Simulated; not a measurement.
# LaZn5, r2SCAN: a self-consistent calculation at fixed positions

Program: an electronic-structure code (development build), plane waves with its own PAW datasets. The cell is a known structure type with other elements put in, then strained and with its atoms displaced. It was generated, and needn't be a real material.

## Input

Lengths are in Å, energies in eV and positions fractional. Keys for the starting density, mixing and convergence are left out.

```yaml
crystal:
  lattice:
    - [2.71055, 4.855752, -0.127907]
    - [-2.554665, 4.765752, -0.261422]
    - [0.103704, -0.174592, 4.053664]
  atoms:
    - { symbol: La, position: [0.990309, 0.012297, 0.962125] }
    - { symbol: Zn, position: [0.377731, 0.318422, 0.000732] }
    - { symbol: Zn, position: [0.657056, 0.679078, 0.001288] }
    - { symbol: Zn, position: [0.490868, 0.555164, 0.481126] }
    - { symbol: Zn, position: [0.447807, 0.034002, 0.472111] }
    - { symbol: Zn, position: [0.018552, 0.504291, 0.478712] }
kpoints:
  mp_grid: { grid: [4, 4, 5], shift: [0.0, 0.5, 0.5] }
magnetization:
  spin_polarized: false
scf:
  occupations: { method: fermi_dirac, width: 0.0318 }
  lower_state_search: "off"
hamiltonian:
  pseudopotentials: { kind: paw }
  xc: r2scan
basis:
  ecutwfc: 500
```

## Result

- Free energy: -22894.3456 eV per cell, -3815.7243 eV per atom (its zero depends on the PAW datasets)
- Energy extrapolated to zero smearing: -22894.3411 eV per cell
- Valence electrons: 71
- k-points at the start of the run: 40
- Spin: not polarised

Electrons near each atom are the smooth valence density's integral over a sphere (radii in Å: La 1.40, Zn 1.40). The spheres may overlap, only waves up to 11 Å⁻¹ are summed, and the values aren't ionic charges.

| Atom | Electrons |
|---|---|
| La 1 | 8.24 |
| Zn 2 | 11.54 |
| Zn 3 | 11.54 |
| Zn 4 | 11.52 |
| Zn 5 | 11.62 |
| Zn 6 | 11.44 |

Long-wave Fourier components of the smooth valence density, as its integral over the cell times exp(-iG·r), in electrons:

| h k l | d, Å | Re | Im |
|---|---|---|---|
| 1 1 0 | 4.795 | -12.2 | -1.88 |
| 1 0 0 | 4.683 | -15.7 | -3.22 |
| 0 1 0 | 4.541 | -11.6 | 0.97 |
| 0 0 1 | 4.039 | -3.64 | -2.87 |
| 1 1 -1 | 3.227 | 6.08 | 0.14 |
| 0 1 -1 | 3.155 | 5.00 | -3.44 |
| 1 0 1 | 3.067 | 0.43 | 7.98 |
| 1 0 -1 | 3.050 | 1.79 | 3.35 |
| 1 1 1 | 2.968 | 4.80 | 5.38 |
| 0 1 1 | 2.897 | 4.64 | -0.11 |
| 2 1 0 | 2.777 | 10.2 | 4.26 |
| 1 2 0 | 2.688 | 12.4 | 2.40 |
| 1 -1 0 | 2.629 | 10.6 | -1.64 |
| 2 2 0 | 2.398 | 13.5 | -2.64 |

This state isn't known to be the ground state.
